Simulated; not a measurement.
# RbBr, RPBE: a self-consistent calculation at fixed positions

Program: an electronic-structure code (development build), plane waves with its own PAW datasets. The cell matches entry 9008706 of the Crystallography Open Database, at 0.984 times its volume per atom.

## Input

Lengths are in Å, energies in eV and positions fractional. Keys for the starting density, mixing and convergence are left out.

```yaml
crystal:
  lattice:
    - [0.0, 3.40894113, 3.40894113]
    - [3.40894113, 0.0, 3.40894113]
    - [3.40894113, 3.40894113, 0.0]
  atoms:
    - { symbol: Rb, position: [0.0, 0.0, 0.0] }
    - { symbol: Br, position: [0.5, 0.5, 0.5] }
kpoints:
  mp_grid: { grid: [5, 5, 5], shift: [0.0, 0.0, 0.0] }
magnetization:
  spin_polarized: false
scf:
  occupations: { method: gaussian, width: 0.0208 }
  lower_state_search: "off"
hamiltonian:
  pseudopotentials: { kind: paw }
  xc: rpbe
basis:
  ecutwfc: 420
```

## Result

- Free energy: -6067.0713 eV per cell, -3033.5356 eV per atom (its zero depends on the PAW datasets)
- Energy extrapolated to zero smearing: -6067.0713 eV per cell
- Valence electrons: 16
- k-points at the start of the run: 10
- Spin: not polarised

Electrons near each atom are the smooth valence density's integral over a sphere (radii in Å: Rb 1.40, Br 1.40). The spheres may overlap, only waves up to 11 Å⁻¹ are summed, and the values aren't ionic charges.

| Atom | Electrons |
|---|---|
| Rb 1 | 7.47 |
| Br 2 | 6.14 |

Long-wave Fourier components of the smooth valence density, as its integral over the cell times exp(-iG·r), in electrons:

| h k l | d, Å | Re | Im |
|---|---|---|---|
| 0 0 1 | 3.936 | 1.19 | 0.00 |
| 0 1 0 | 3.936 | 1.19 | 0.00 |
| 1 0 0 | 3.936 | 1.19 | 0.00 |
| 1 1 1 | 3.936 | 1.19 | 0.00 |
| 0 1 1 | 3.409 | 8.49 | 0.00 |
| 1 0 1 | 3.409 | 8.49 | 0.00 |
| 1 1 0 | 3.409 | 8.49 | 0.00 |
| 0 1 -1 | 2.410 | 4.59 | 0.00 |
| 1 0 -1 | 2.410 | 4.59 | 0.00 |
| 1 1 2 | 2.410 | 4.59 | 0.00 |
| 1 2 1 | 2.410 | 4.59 | 0.00 |
| 1 -1 0 | 2.410 | 4.59 | 0.00 |
| 2 1 1 | 2.410 | 4.59 | 0.00 |
| 0 1 2 | 2.056 | 1.18 | 0.00 |

This state isn't known to be the ground state.
